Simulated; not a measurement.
# BaMg2Si2, r2SCAN: a self-consistent calculation at fixed positions

Program: an electronic-structure code (development build), plane waves with its own PAW datasets. The cell is a slab in vacuum. It was generated, and needn't be a real material.

## Input

Lengths are in Å, energies in eV and positions fractional. Keys for the starting density, mixing and convergence are left out.

```yaml
crystal:
  lattice:
    - [6.682263, 0.0, 0.0]
    - [1.620896, -4.455427, 0.0]
    - [0.0, 0.0, 20.20305753]
  atoms:
    - { symbol: Ba, position: [0.294752, 0.898139, 0.5792716] }
    - { symbol: Mg, position: [0.677034, 0.167426, 0.52597718] }
    - { symbol: Mg, position: [0.521001, 0.730799, 0.4207284] }
    - { symbol: Si, position: [0.313886, 0.366835, 0.43576977] }
    - { symbol: Si, position: [0.901652, 0.52017, 0.49093044] }
kpoints:
  mp_grid: { grid: [3, 4, 1], shift: [0.5, 0.0, 0.0] }
magnetization:
  spin_polarized: false
scf:
  occupations: { method: cold, width: 0.0377 }
  lower_state_search: "off"
hamiltonian:
  pseudopotentials: { kind: paw }
  xc: r2scan
efield:
  axis: 3
  dipole_correction: true
basis:
  ecutwfc: 500
```

## Result

- Free energy: -11092.9628 eV per cell, -2218.5926 eV per atom (its zero depends on the PAW datasets)
- Energy extrapolated to zero smearing: -11092.9620 eV per cell
- Valence electrons: 38
- k-points at the start of the run: 7
- Spin: not polarised

Electrons near each atom are the smooth valence density's integral over a sphere (radii in Å: Ba 1.40, Mg 1.40, Si 1.40). The spheres may overlap, only waves up to 11 Å⁻¹ are summed, and the values aren't ionic charges.

| Atom | Electrons |
|---|---|
| Ba 1 | 7.31 |
| Mg 2 | 8.85 |
| Mg 3 | 8.83 |
| Si 4 | 2.96 |
| Si 5 | 2.94 |

Long-wave Fourier components of the smooth valence density, as the integral over the cell of the density times exp(-iG·r), in electrons:

| h k l | d, Å | Re | Im |
|---|---|---|---|
| 0 0 1 | 20.203 | -34.5 | -0.31 |
| 0 0 2 | 10.101 | 25.4 | 0.60 |
| 0 0 3 | 6.734 | -13.9 | -0.55 |
| 1 0 0 | 6.280 | -13.4 | 1.20 |
| 1 0 1 | 5.997 | 13.2 | 0.78 |
| 1 0 -1 | 5.997 | 10.5 | -4.93 |
| 1 0 2 | 5.333 | -9.81 | -0.59 |
| 1 0 -2 | 5.333 | -5.89 | 9.12 |
| 0 0 4 | 5.051 | 3.31 | -0.20 |
| 1 0 3 | 4.593 | 3.98 | -1.32 |
| 1 0 -3 | 4.593 | 1.21 | -12.1 |
| 0 1 0 | 4.455 | 3.80 | 2.84 |
| 1 1 0 | 4.415 | 3.53 | -5.53 |
| 0 1 1 | 4.351 | -0.73 | 2.17 |

This state isn't known to be the ground state.
